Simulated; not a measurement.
# SnOSi3C2H14, PBE: a self-consistent calculation at fixed positions

Program: an electronic-structure code (development build), plane waves with its own PAW datasets. The system is an isolated atom, molecule or cluster in a periodic box.

## Input

Lengths are in Å, energies in eV and positions fractional. Keys for the starting density, mixing and convergence are left out.

```yaml
crystal:
  lattice:
    - [13.99794, 0.0, 0.0]
    - [0.0, 15.941974, 0.0]
    - [0.0, 0.0, 16.141132]
  atoms:
    - { symbol: Sn, position: [0.585609752, 0.634806339, 0.547873107] }
    - { symbol: O, position: [0.488731779, 0.711130328, 0.60855284] }
    - { symbol: Si, position: [0.500885541, 0.50312138, 0.497182186] }
    - { symbol: Si, position: [0.493857664, 0.409346624, 0.597663141] }
    - { symbol: C, position: [0.37286791, 0.420785841, 0.656038716] }
    - { symbol: C, position: [0.565873601, 0.459436604, 0.409231343] }
    - { symbol: Si, position: [0.507260498, 0.359138514, 0.377220515] }
    - { symbol: H, position: [0.671012105, 0.599536888, 0.611472008] }
    - { symbol: H, position: [0.62509332, 0.685022989, 0.45968258] }
    - { symbol: H, position: [0.467816099, 0.66721535, 0.655868268] }
    - { symbol: H, position: [0.403464873, 0.526219137, 0.467133829] }
    - { symbol: H, position: [0.574684529, 0.418388561, 0.647347651] }
    - { symbol: H, position: [0.501628641, 0.326541108, 0.564710253] }
    - { symbol: H, position: [0.328987895, 0.373130204, 0.62887188] }
    - { symbol: H, position: [0.35291597, 0.488452156, 0.648136511] }
    - { symbol: H, position: [0.385809704, 0.411372428, 0.714694551] }
    - { symbol: H, position: [0.563353318, 0.498424902, 0.356848896] }
    - { symbol: H, position: [0.628513146, 0.449269335, 0.423828698] }
    - { symbol: H, position: [0.564979032, 0.288869672, 0.39179586] }
    - { symbol: H, position: [0.407777, 0.351577227, 0.414640604] }
    - { symbol: H, position: [0.485391786, 0.361321613, 0.285305449] }
kpoints:
  mp_grid: { grid: [1, 1, 1], shift: [0.0, 0.0, 0.0] }
magnetization:
  spin_polarized: false
scf:
  occupations: { method: gaussian, width: 0.064 }
  lower_state_search: "off"
hamiltonian:
  pseudopotentials: { kind: paw }
  xc: pbe
basis:
  ecutwfc: 420
```

## Result

- Free energy: -9221.0602 eV per cell, -439.0981 eV per atom (its zero depends on the PAW datasets)
- Energy extrapolated to zero smearing: -9221.0602 eV per cell
- Valence electrons: 54
- k-points at the start of the run: 1
- Spin: not polarised

Electrons near each atom are the smooth valence density's integral over a sphere (radii in Å: Sn 1.40, O 0.95, Si 1.40, C 1.06, H 0.66). The spheres may overlap, only waves up to 11 Å⁻¹ are summed, and the values aren't ionic charges.

| Atom | Electrons |
|---|---|
| Sn 1 | 12.56 |
| O 2 | 5.67 |
| Si 3 | 4.11 |
| Si 4 | 4.23 |
| C 5 | 4.58 |
| C 6 | 4.71 |
| Si 7 | 4.18 |
| H 8 | 0.68 |
| H 9 | 0.65 |
| H 10 | 0.82 |
| H 11 | 0.71 |
| H 12 | 0.78 |
| H 13 | 0.76 |
| H 14 | 0.89 |
| H 15 | 0.83 |
| H 16 | 1.03 |
| H 17 | 0.91 |
| H 18 | 1.11 |
| H 19 | 0.77 |
| H 20 | 0.71 |
| H 21 | 0.71 |

Long-wave Fourier components of the smooth valence density, as its integral over the cell times exp(-iG·r), in electrons:

| h k l | d, Å | Re | Im |
|---|---|---|---|
| 0 0 1 | 16.141 | -42.4 | 9.74 |
| 0 1 0 | 15.942 | -36.9 | 5.27 |
| 1 0 0 | 13.998 | -46.0 | 5.09 |
| 0 1 1 | 11.342 | 21.5 | -12.6 |
| 0 1 -1 | 11.342 | 36.2 | -1.36 |
| 1 0 1 | 10.575 | 39.5 | -13.6 |
| 1 0 -1 | 10.575 | 33.2 | 0.99 |
| 1 1 0 | 10.519 | 23.9 | -7.74 |
| 1 -1 0 | 10.519 | 38.0 | 1.74 |
| 1 1 1 | 8.812 | -14.2 | 10.4 |
| 1 1 -1 | 8.812 | -23.0 | 9.68 |
| 1 -1 1 | 8.812 | -40.4 | 5.00 |
| 1 -1 -1 | 8.812 | -20.1 | -8.97 |
| 0 0 2 | 8.071 | 17.3 | -13.6 |

This state isn't known to be the ground state.
